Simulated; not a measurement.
# B2Be4O6F2, a composed functional: a self-consistent calculation at fixed positions

Program: an electronic-structure code (development build), plane waves with its own PAW datasets. The cell is strained, with displaced atoms. It was generated, and needn't be a real material.

## Input

Lengths are in Å, energies in eV and positions fractional. Keys for the starting density, mixing and convergence are left out.

```yaml
crystal:
  lattice:
    - [4.509726, -0.00112, -0.000846]
    - [-2.255833, 3.904833, -0.002407]
    - [-2.25677, 1.295867, 8.445945]
  atoms:
    - { symbol: B, position: [0.760505, 0.261294, 0.24377] }
    - { symbol: B, position: [0.250297, 0.757834, 0.757192] }
    - { symbol: Be, position: [0.428539, 0.559388, 0.310936] }
    - { symbol: Be, position: [0.056212, 0.940662, 0.18745] }
    - { symbol: Be, position: [0.549012, 0.445405, 0.679905] }
    - { symbol: Be, position: [0.951039, 0.066011, 0.820029] }
    - { symbol: O, position: [0.060328, 0.267909, 0.25357] }
    - { symbol: O, position: [0.740221, 0.534238, 0.251142] }
    - { symbol: O, position: [0.440877, 0.915585, 0.247762] }
    - { symbol: O, position: [0.94302, 0.745831, 0.75729] }
    - { symbol: O, position: [0.237008, 0.40915, 0.740907] }
    - { symbol: O, position: [0.554626, 0.077466, 0.749467] }
    - { symbol: F, position: [0.511269, 0.499316, 0.498948] }
    - { symbol: F, position: [0.000875, 0.000609, 0.998597] }
kpoints:
  mp_grid: { grid: [5, 5, 2], shift: [0.0, 0.0, 0.0] }
magnetization:
  spin_polarized: false
scf:
  occupations: { method: fermi_dirac }
  lower_state_search: "off"
hamiltonian:
  pseudopotentials: { kind: paw }
  xc: { exchange: r2scan, correlation: pbesol }
basis:
  ecutwfc: 500
```

## Result

- Free energy: -5751.5168 eV per cell, -410.8226 eV per atom (its zero depends on the PAW datasets)
- Energy extrapolated to zero smearing: -5751.5168 eV per cell
- Valence electrons: 64
- k-points at the start of the run: 26
- Spin: not polarised

Electrons near each atom are the smooth valence density's integral over a sphere (radii in Å: B 1.15, Be 1.31, O 0.95, F 0.96). The spheres may overlap, only waves up to 11 Å⁻¹ are summed, and the values aren't ionic charges.

| Atom | Electrons |
|---|---|
| B 1 | 5.48 |
| B 2 | 4.55 |
| Be 3 | 5.03 |
| Be 4 | 3.74 |
| Be 5 | 4.98 |
| Be 6 | 4.83 |
| O 7 | 6.10 |
| O 8 | 6.08 |
| O 9 | 5.96 |
| O 10 | 6.03 |
| O 11 | 5.95 |
| O 12 | 5.98 |
| F 13 | 6.87 |
| F 14 | 6.87 |

Long-wave Fourier components of the smooth valence density, as the integral over the cell of the density times exp(-iG·r), in electrons:

| h k l | d, Å | Re | Im |
|---|---|---|---|
| 0 0 1 | 8.447 | 0.01 | -0.02 |
| 0 0 2 | 4.223 | -25.1 | 0.23 |
| 1 -1 -1 | 3.860 | -2.27 | -1.59 |
| 0 1 0 | 3.860 | -1.17 | -1.57 |
| 1 0 0 | 3.858 | 0.15 | 0.01 |
| 1 -1 0 | 3.733 | 7.98 | -0.67 |
| 1 0 -1 | 3.732 | 8.28 | -0.83 |
| 0 1 1 | 3.730 | 10.3 | 2.07 |
| 0 1 -1 | 3.326 | 15.7 | -0.93 |
| 1 -1 -2 | 3.324 | 16.4 | -0.48 |
| 1 0 1 | 3.322 | 17.0 | 0.59 |
| 1 0 -2 | 3.095 | 0.43 | -0.16 |
| 1 -1 1 | 3.094 | 1.61 | 1.22 |
| 0 1 2 | 3.091 | 0.40 | 1.61 |

This state isn't known to be the ground state.
